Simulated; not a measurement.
# AgTe, PBE: a self-consistent calculation at fixed positions

Program: an electronic-structure code (development build), plane waves with its own PAW datasets. The cell is a known structure type with other elements put in, then strained and with its atoms displaced. It was generated, and needn't be a real material.

## Input

Lengths are in Å, energies in eV and positions fractional. Keys for the starting density, mixing and convergence are left out.

```yaml
crystal:
  lattice:
    - [-0.040768, 2.972706, 2.922335]
    - [2.908689, -0.020221, 2.901788]
    - [2.947814, 2.991284, -0.059346]
  atoms:
    - { symbol: Ag, position: [0.000762, 0.000473, 0.97227] }
    - { symbol: Te, position: [0.236361, 0.214026, 0.263583] }
kpoints:
  mp_grid: { grid: [5, 5, 5], shift: [0.0, 0.5, 0.0] }
magnetization:
  spin_polarized: false
scf:
  occupations: { method: fermi_dirac }
  lower_state_search: "off"
hamiltonian:
  pseudopotentials: { kind: paw }
  xc: pbe
basis:
  ecutwfc: 420
```

## Result

- Free energy: -14569.8702 eV per cell, -7284.9351 eV per atom (its zero depends on the PAW datasets)
- Energy extrapolated to zero smearing: -14569.8498 eV per cell
- Valence electrons: 35
- k-points at the start of the run: 63
- Spin: not polarised

Electrons near each atom are the smooth valence density's integral over a sphere (radii in Å: Ag 1.40, Te 1.40). The spheres may overlap, only waves up to 11 Å⁻¹ are summed, and the values aren't ionic charges.

| Atom | Electrons |
|---|---|
| Ag 1 | 18.39 |
| Te 2 | 14.30 |

Long-wave Fourier components of the smooth valence density, as the integral over the cell of the density times exp(-iG·r), in electrons:

| h k l | d, Å | Re | Im |
|---|---|---|---|
| 0 0 1 | 3.464 | 12.7 | -8.04 |
| 1 0 0 | 3.435 | 14.6 | -10.4 |
| 0 1 0 | 3.402 | 16.0 | -10.1 |
| 1 1 1 | 3.372 | 11.1 | 12.3 |
| 1 0 1 | 2.992 | 3.03 | 2.11 |
| 0 1 1 | 2.948 | 3.11 | 0.82 |
| 1 1 0 | 2.941 | 3.64 | -2.93 |
| 0 1 -1 | 2.111 | 14.9 | 0.39 |
| 1 0 -1 | 2.111 | 15.1 | -0.51 |
| 1 -1 0 | 2.101 | 15.2 | -0.91 |
| 1 1 2 | 2.099 | 14.7 | 3.86 |
| 2 1 1 | 2.084 | 14.7 | 3.35 |
| 1 2 1 | 2.054 | 14.1 | 4.12 |
| 1 0 2 | 1.810 | 7.18 | 7.58 |

This state isn't known to be the ground state.
